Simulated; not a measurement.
# O2Ge2, PBE: a self-consistent calculation at fixed positions

Program: an electronic-structure code (development build), plane waves with its own PAW datasets. The cell is a known structure type with other elements put in, then strained and with its atoms displaced. It was generated, and needn't be a real material.

## Input

Lengths are in Å, energies in eV and positions fractional. Keys for the starting density, mixing and convergence are left out.

```yaml
crystal:
  lattice:
    - [4.564574, 0.018068, -0.016954]
    - [0.016945, 4.321649, 0.003883]
    - [-0.009092, 0.00222, 2.463358]
  atoms:
    - { symbol: O, position: [0.990452, 0.528808, 0.150161] }
    - { symbol: O, position: [0.482831, 0.011524, 0.829163] }
    - { symbol: Ge, position: [0.004579, 0.980398, 0.009521] }
    - { symbol: Ge, position: [0.501768, 0.50705, 0.008082] }
kpoints:
  mp_grid: { grid: [4, 4, 7], shift: [0.5, 0.5, 0.5] }
magnetization:
  spin_polarized: false
scf:
  occupations: { method: fermi_dirac }
  lower_state_search: "off"
hamiltonian:
  pseudopotentials: { kind: paw }
  xc: pbe
basis:
  ecutwfc: 420
```

## Result

- Free energy: -9721.5339 eV per cell, -2430.3835 eV per atom (its zero depends on the PAW datasets)
- Energy extrapolated to zero smearing: -9721.5142 eV per cell
- Valence electrons: 40
- k-points at the start of the run: 56
- Spin: not polarised

Electrons near each atom are the smooth valence density's integral over a sphere (radii in Å: O 0.95, Ge 1.40). The spheres may overlap, only waves up to 11 Å⁻¹ are summed, and the values aren't ionic charges.

| Atom | Electrons |
|---|---|
| O 1 | 5.57 |
| O 2 | 5.53 |
| Ge 3 | 12.98 |
| Ge 4 | 12.85 |

Long-wave Fourier components of the smooth valence density, as the integral over the cell of the density times exp(-iG·r), in electrons:

| h k l | d, Å | Re | Im |
|---|---|---|---|
| 1 0 0 | 4.564 | 0.04 | -0.45 |
| 0 1 0 | 4.322 | 0.01 | 2.43 |
| 1 1 0 | 3.151 | 10.5 | 0.76 |
| 1 -1 0 | 3.126 | 10.6 | -3.04 |
| 0 0 1 | 2.463 | 20.7 | -0.67 |
| 2 0 0 | 2.282 | 23.3 | 0.57 |
| 1 0 -1 | 2.175 | -0.10 | 5.41 |
| 1 0 1 | 2.161 | 0.83 | -5.76 |
| 0 2 0 | 2.161 | 21.9 | -0.51 |
| 0 1 1 | 2.142 | 0.39 | 6.89 |
| 0 1 -1 | 2.138 | -1.14 | -3.85 |
| 2 1 0 | 2.025 | -0.04 | 1.61 |
| 2 -1 0 | 2.011 | -0.12 | -1.53 |
| 1 2 0 | 1.959 | -0.25 | 1.50 |

This state isn't known to be the ground state.
